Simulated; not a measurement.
# Cu2Na2O4, PBE +U: a self-consistent calculation at fixed positions

Program: an electronic-structure code (development build), plane waves with its own PAW datasets. The cell is a known structure type with other elements put in, at an estimated volume. It was generated, and needn't be a real material.

## Input

Lengths are in Å, energies in eV and positions fractional. Keys for the starting density, mixing and convergence are left out.

```yaml
crystal:
  lattice:
    - [0.0, 5.26485811, 0.0]
    - [-1.51983428, 0.87747972, 5.53636797]
    - [1.51983428, 0.87747972, 5.53636797]
  atoms:
    - { symbol: Cu, position: [0.25, 0.25, 0.25], spin: 1.0 }
    - { symbol: Cu, position: [0.75, 0.75, 0.75], spin: 1.0 }
    - { symbol: Na, position: [0.0, 0.0, 0.0], spin: 0.0 }
    - { symbol: Na, position: [0.5, 0.5, 0.5], spin: 0.0 }
    - { symbol: O, position: [0.3825, 0.8525, 0.8525], spin: 0.0 }
    - { symbol: O, position: [0.8825, 0.3525, 0.3525], spin: 0.0 }
    - { symbol: O, position: [0.1175, 0.6475, 0.6475], spin: 0.0 }
    - { symbol: O, position: [0.6175, 0.1475, 0.1475], spin: 0.0 }
kpoints:
  mp_grid: { grid: [4, 6, 6], shift: [0.5, 0.5, 0.5] }
magnetization:
  spin_polarized: true
scf:
  occupations: { method: fermi_dirac, width: 0.0273 }
  lower_state_search: "off"
hamiltonian:
  pseudopotentials: { kind: paw }
  xc: pbe
  hubbard:
    projectors: all-electron-ortho-atomic
    sites: [{ species: Cu, l: d, u_eff: 6.51 }]
basis:
  ecutwfc: 420
```

## Result

- Free energy: -18486.5347 eV per cell, -2310.8168 eV per atom (its zero depends on the PAW datasets)
- Energy extrapolated to zero smearing: -18486.5347 eV per cell
- Valence electrons: 80
- k-points at the start of the run: 42
- Spin: collinear
- Total spin moment of the cell: about 4.0 μB

Electrons near each atom are the smooth valence density's integral over a sphere (radii in Å: Cu 1.40, Na 1.40, O 0.95). The spheres may overlap, only waves up to 11 Å⁻¹ are summed, and the values aren't ionic charges. The spin moments are the program's own, from other spheres that don't overlap.

| Atom | Electrons | Spin moment, μB |
|---|---|---|
| Cu 1 | 18.76 | 0.78 |
| Cu 2 | 18.76 | 0.78 |
| Na 3 | 8.45 | 0.01 |
| Na 4 | 8.45 | 0.01 |
| O 5 | 5.56 | 0.57 |
| O 6 | 5.56 | 0.57 |
| O 7 | 5.56 | 0.57 |
| O 8 | 5.56 | 0.57 |

Long-wave Fourier components of the smooth valence density, as its integral over the cell times exp(-iG·r), in electrons:

| h k l | d, Å | Re | Im |
|---|---|---|---|
| 0 1 1 | 5.536 | -24.8 | 0.00 |
| 0 2 2 | 2.768 | 26.3 | 0.00 |
| 1 0 1 | 2.600 | -12.9 | 0.00 |
| 1 1 0 | 2.600 | -12.9 | 0.00 |
| 2 0 0 | 2.600 | -12.9 | 0.00 |
| 1 0 -1 | 2.509 | 23.5 | 0.00 |
| 1 -1 0 | 2.509 | 23.5 | 0.00 |
| 2 1 1 | 2.509 | 23.5 | 0.00 |
| 1 1 2 | 2.223 | 48.7 | 0.00 |
| 1 2 1 | 2.223 | 48.7 | 0.00 |
| 2 -1 -1 | 2.223 | 48.7 | 0.00 |
| 2 2 2 | 2.063 | -6.81 | 0.00 |
| 1 -2 -1 | 2.063 | -6.81 | 0.00 |
| 1 -1 -2 | 2.063 | -6.81 | 0.00 |

This state isn't known to be the ground state.
